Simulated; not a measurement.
# Cu5Y, r2SCAN: a self-consistent calculation at fixed positions

Program: an electronic-structure code (development build), plane waves with its own PAW datasets. The cell is a slab in vacuum. It was generated, and needn't be a real material.

## Input

Lengths are in Å, energies in eV and positions fractional. Keys for the starting density, mixing and convergence are left out.

```yaml
crystal:
  lattice:
    - [4.914527, 0.0, 0.0]
    - [0.009074, -4.059549, 0.0]
    - [0.0, 0.0, 19.87530748]
  atoms:
    - { symbol: Cu, position: [0.575699, 0.953075, 0.50484233], spin: 1.0 }
    - { symbol: Cu, position: [0.066152, 0.979092, 0.57233366], spin: -1.0 }
    - { symbol: Cu, position: [0.835132, 0.517939, 0.53572979], spin: 1.0 }
    - { symbol: Cu, position: [0.573152, 0.53448, 0.43238364], spin: -1.0 }
    - { symbol: Cu, position: [0.288854, 0.48396, 0.53161231], spin: 1.0 }
    - { symbol: "Y", position: [0.074933, 0.969913, 0.42766634] }
kpoints:
  mp_grid: { grid: [4, 5, 1], shift: [0.5, 0.0, 0.0] }
magnetization:
  spin_polarized: true
scf:
  occupations: { method: fermi_dirac }
hamiltonian:
  pseudopotentials: { kind: paw }
  xc: r2scan
efield:
  axis: 3
  dipole_correction: true
basis:
  ecutwfc: 500
```

## Result

- Free energy: -37012.8787 eV per cell, -6168.8131 eV per atom (its zero depends on the PAW datasets)
- Energy extrapolated to zero smearing: -37012.8185 eV per cell
- Valence electrons: 106
- k-points at the start of the run: 10
- Spin: collinear, with every site's spin moment under 0.01 μB

Electrons near each atom are the smooth valence density's integral over a sphere (radii in Å: Cu 1.40, Y 1.40). The spheres may overlap, only waves up to 11 Å⁻¹ are summed, and the values aren't ionic charges.

| Atom | Electrons |
|---|---|
| Cu 1 | 18.79 |
| Cu 2 | 18.50 |
| Cu 3 | 18.83 |
| Cu 4 | 18.60 |
| Cu 5 | 18.76 |
| Y 6 | 8.71 |

Long-wave Fourier components of the smooth valence density, as its integral over the cell times exp(-iG·r), in electrons:

| h k l | d, Å | Re | Im |
|---|---|---|---|
| 0 0 1 | 19.875 | -99.6 | 4.31 |
| 0 0 2 | 9.938 | 81.9 | -9.08 |
| 0 0 3 | 6.625 | -57.5 | 14.3 |
| 0 0 4 | 4.969 | 31.5 | -19.4 |
| 1 0 0 | 4.915 | -3.46 | 3.14 |
| 1 0 1 | 4.771 | 8.85 | 7.36 |
| 1 0 -1 | 4.771 | 0.08 | -14.2 |
| 1 0 2 | 4.405 | -15.0 | -15.1 |
| 1 0 -2 | 4.405 | 0.67 | 23.6 |
| 0 1 0 | 4.059 | -9.97 | 11.9 |
| 0 1 1 | 3.977 | 10.9 | -6.72 |
| 0 1 -1 | 3.977 | 9.23 | -15.6 |
| 0 0 5 | 3.975 | -8.65 | 23.8 |
| 1 0 3 | 3.947 | 20.5 | 18.9 |

This state isn't known to be the ground state.
